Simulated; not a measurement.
# B2Yb2Rh6, a composed functional: a self-consistent calculation at fixed positions

Program: an electronic-structure code (development build), plane waves with its own PAW datasets. The cell is a slab in vacuum. It was generated, and needn't be a real material.

## Input

Lengths are in Å, energies in eV and positions fractional. Keys for the starting density, mixing and convergence are left out.

```yaml
crystal:
  lattice:
    - [4.197393, 0.0, 0.0]
    - [-0.037343, 4.149824, 0.0]
    - [0.0, 0.0, 23.36550382]
  atoms:
    - { symbol: B, position: [0.512154, 0.479268, 0.3647085] }
    - { symbol: B, position: [0.463033, 0.472385, 0.54516795] }
    - { symbol: Yb, position: [0.988958, 0.997074, 0.46516615] }
    - { symbol: Yb, position: [0.980402, 0.992447, 0.63621585] }
    - { symbol: Rh, position: [0.001952, 0.499738, 0.36378415] }
    - { symbol: Rh, position: [0.968479, 0.507936, 0.54505952] }
    - { symbol: Rh, position: [0.513686, 0.000226, 0.37071361] }
    - { symbol: Rh, position: [0.463273, 0.993468, 0.54526011] }
    - { symbol: Rh, position: [0.494683, 0.49397, 0.46055615] }
    - { symbol: Rh, position: [0.461557, 0.473984, 0.63595653] }
kpoints:
  mp_grid: { grid: [4, 4, 1], shift: [0.0, 0.5, 0.0] }
magnetization:
  spin_polarized: false
scf:
  occupations: { method: fermi_dirac }
  lower_state_search: "off"
hamiltonian:
  pseudopotentials: { kind: paw }
  xc: { exchange: { slater: 0.82, rpbe: 0.18 }, correlation: pbe }
efield:
  axis: 3
  dipole_correction: true
basis:
  ecutwfc: 420
```

## Result

- Free energy: -64938.1847 eV per cell, -6493.8185 eV per atom (its zero depends on the PAW datasets)
- Energy extrapolated to zero smearing: -64937.8265 eV per cell
- Valence electrons: 156
- k-points at the start of the run: 8
- Spin: not polarised

Electrons near each atom are the smooth valence density's integral over a sphere (radii in Å: B 1.15, Yb 1.40, Rh 1.40). The spheres may overlap, only waves up to 11 Å⁻¹ are summed, and the values aren't ionic charges.

| Atom | Electrons |
|---|---|
| B 1 | 3.12 |
| B 2 | 3.54 |
| Yb 3 | 22.19 |
| Yb 4 | 22.06 |
| Rh 5 | 16.16 |
| Rh 6 | 16.47 |
| Rh 7 | 16.25 |
| Rh 8 | 16.52 |
| Rh 9 | 16.41 |
| Rh 10 | 16.19 |

Long-wave Fourier components of the smooth valence density, as the integral over the cell of the density times exp(-iG·r), in electrons:

| h k l | d, Å | Re | Im |
|---|---|---|---|
| 0 0 1 | 23.366 | -126 | 4.44 |
| 0 0 2 | 11.683 | 56.6 | -5.35 |
| 0 0 3 | 7.788 | 7.50 | 2.01 |
| 0 0 4 | 5.841 | -30.9 | 3.13 |
| 0 0 5 | 4.673 | 11.5 | -6.64 |
| 1 0 0 | 4.197 | 8.47 | 0.32 |
| 0 1 0 | 4.150 | 8.35 | -0.87 |
| 1 0 1 | 4.131 | -4.75 | 3.95 |
| 1 0 -1 | 4.131 | -8.49 | -4.49 |
| 0 1 1 | 4.086 | -6.92 | 5.24 |
| 0 1 -1 | 4.086 | -7.76 | -4.54 |
| 1 0 2 | 3.950 | -0.13 | -4.98 |
| 1 0 -2 | 3.950 | 5.27 | 5.28 |
| 0 1 2 | 3.910 | 4.32 | -4.02 |

This state isn't known to be the ground state.
